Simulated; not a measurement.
# Tl2Se4Ca2, a composed functional: a self-consistent calculation at fixed positions

Program: an electronic-structure code (development build), plane waves with its own PAW datasets. The cell is a known structure type with other elements put in, then strained and with its atoms displaced. It was generated, and needn't be a real material.

## Input

Lengths are in Å, energies in eV and positions fractional. Keys for the starting density, mixing and convergence are left out.

```yaml
crystal:
  lattice:
    - [0.018551, -0.03734, 6.512419]
    - [4.239239, -4.243909, 3.292135]
    - [4.203249, 4.22647, -3.268286]
  atoms:
    - { symbol: Tl, position: [0.253484, 0.99954, 0.993545] }
    - { symbol: Tl, position: [0.75532, 0.988128, 0.002847] }
    - { symbol: Se, position: [0.668259, 0.489872, 0.828523] }
    - { symbol: Se, position: [0.162115, 0.168951, 0.493852] }
    - { symbol: Se, position: [0.321024, 0.506439, 0.168265] }
    - { symbol: Se, position: [0.828088, 0.837627, 0.497078] }
    - { symbol: Ca, position: [0.745117, 0.503477, 0.494561] }
    - { symbol: Ca, position: [0.250638, 0.495948, 0.507537] }
kpoints:
  mp_grid: { grid: [4, 3, 3], shift: [0.5, 0.0, 0.0] }
magnetization:
  spin_polarized: false
scf:
  occupations: { method: methfessel_paxton, width: 0.0675 }
  lower_state_search: "off"
hamiltonian:
  pseudopotentials: { kind: paw }
  xc:
    exchange: { pbe: { weight: 1.0, kappa: 1.285, mu: 0.2543 } }
    correlation: lda
basis:
  ecutwfc: 420
```

## Result

- Free energy: -49054.4940 eV per cell, -6131.8118 eV per atom (its zero depends on the PAW datasets)
- Energy extrapolated to zero smearing: -49054.4932 eV per cell
- Valence electrons: 110
- k-points at the start of the run: 18
- Spin: not polarised

Electrons near each atom are the smooth valence density's integral over a sphere (radii in Å: Tl 1.40, Se 1.40, Ca 1.40). The spheres may overlap, only waves up to 11 Å⁻¹ are summed, and the values aren't ionic charges.

| Atom | Electrons |
|---|---|
| Tl 1 | 11.16 |
| Tl 2 | 11.16 |
| Se 3 | 15.10 |
| Se 4 | 15.10 |
| Se 5 | 15.08 |
| Se 6 | 15.08 |
| Ca 7 | 8.86 |
| Ca 8 | 8.89 |

Long-wave Fourier components of the smooth valence density, as its integral over the cell times exp(-iG·r), in electrons:

| h k l | d, Å | Re | Im |
|---|---|---|---|
| 0 1 0 | 5.978 | -9.37 | 0.16 |
| 0 0 1 | 5.954 | -10.0 | -0.33 |
| 1 1 -1 | 5.183 | -0.60 | -0.75 |
| 1 1 0 | 5.170 | -0.41 | 0.50 |
| 1 0 -1 | 5.142 | 0.96 | 0.36 |
| 1 0 0 | 5.126 | 0.85 | -0.02 |
| 0 1 1 | 4.221 | 7.67 | 0.50 |
| 0 1 -1 | 4.216 | 5.67 | 1.24 |
| 1 2 -1 | 3.286 | 31.7 | -0.47 |
| 1 2 0 | 3.284 | -36.7 | -0.52 |
| 1 1 -2 | 3.271 | -37.5 | -0.03 |
| 1 0 -2 | 3.262 | 34.1 | 0.07 |
| 1 1 1 | 3.262 | 34.0 | 1.72 |
| 2 1 -1 | 3.256 | 19.2 | 1.87 |

This state isn't known to be the ground state.
